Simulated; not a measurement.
# Ir4Lu4Si4, PBE: a self-consistent calculation at fixed positions

Program: an electronic-structure code (development build), plane waves with its own PAW datasets. The cell is strained, with displaced atoms. It was generated, and needn't be a real material.

## Input

Lengths are in Å, energies in eV and positions fractional. Keys for the starting density, mixing and convergence are left out.

```yaml
crystal:
  lattice:
    - [6.580342, -0.020691, -0.00451]
    - [-0.012866, 4.112782, 0.049106]
    - [-0.005044, 0.088317, 7.472699]
  atoms:
    - { symbol: Ir, position: [0.344468, 0.219377, 0.459893] }
    - { symbol: Ir, position: [0.168894, 0.709848, 0.939341] }
    - { symbol: Ir, position: [0.827666, 0.241207, 0.086094] }
    - { symbol: Ir, position: [0.644275, 0.731457, 0.56229] }
    - { symbol: Lu, position: [0.967339, 0.253298, 0.692794] }
    - { symbol: Lu, position: [0.487099, 0.728082, 0.171648] }
    - { symbol: Lu, position: [0.493764, 0.261877, 0.814114] }
    - { symbol: Lu, position: [0.016823, 0.762686, 0.311375] }
    - { symbol: Si, position: [0.192129, 0.266164, 0.092517] }
    - { symbol: Si, position: [0.298604, 0.750057, 0.638765] }
    - { symbol: Si, position: [0.706816, 0.252741, 0.39142] }
    - { symbol: Si, position: [0.789697, 0.736967, 0.884012] }
kpoints:
  mp_grid: { grid: [3, 5, 3], shift: [0.5, 0.0, 0.5] }
magnetization:
  spin_polarized: false
scf:
  occupations: { method: fermi_dirac }
  lower_state_search: "off"
hamiltonian:
  pseudopotentials: { kind: paw }
  xc: pbe
basis:
  ecutwfc: 420
```

## Result

- Free energy: -109225.4225 eV per cell, -9102.1185 eV per atom (its zero depends on the PAW datasets)
- Energy extrapolated to zero smearing: -109225.3425 eV per cell
- Valence electrons: 184
- k-points at the start of the run: 23
- Spin: not polarised

Electrons near each atom are the smooth valence density's integral over a sphere (radii in Å: Ir 1.40, Lu 1.40, Si 1.40). The spheres may overlap, only waves up to 11 Å⁻¹ are summed, and the values aren't ionic charges.

| Atom | Electrons |
|---|---|
| Ir 1 | 16.14 |
| Ir 2 | 16.44 |
| Ir 3 | 16.21 |
| Ir 4 | 16.25 |
| Lu 5 | 23.04 |
| Lu 6 | 23.05 |
| Lu 7 | 23.17 |
| Lu 8 | 23.01 |
| Si 9 | 4.17 |
| Si 10 | 4.06 |
| Si 11 | 3.92 |
| Si 12 | 3.73 |

Long-wave Fourier components of the smooth valence density, as its integral over the cell times exp(-iG·r), in electrons:

| h k l | d, Å | Re | Im |
|---|---|---|---|
| 0 0 1 | 7.471 | 2.02 | 1.77 |
| 1 0 0 | 6.580 | -3.76 | -0.83 |
| 1 0 -1 | 4.941 | -1.59 | 1.40 |
| 1 0 1 | 4.935 | -6.92 | -5.39 |
| 0 1 0 | 4.112 | -5.03 | -0.47 |
| 0 0 2 | 3.736 | -18.2 | -6.29 |
| 0 1 1 | 3.639 | 41.8 | -1.29 |
| 0 1 -1 | 3.567 | -52.7 | 5.27 |
| 1 -1 0 | 3.497 | -4.58 | 0.74 |
| 1 1 0 | 3.477 | 11.5 | -0.28 |
| 2 0 0 | 3.290 | 47.0 | 6.90 |
| 1 0 -2 | 3.250 | -30.5 | -7.89 |
| 1 0 2 | 3.247 | 15.9 | -0.45 |
| 1 -1 -1 | 3.193 | -25.6 | 6.56 |

This state isn't known to be the ground state.
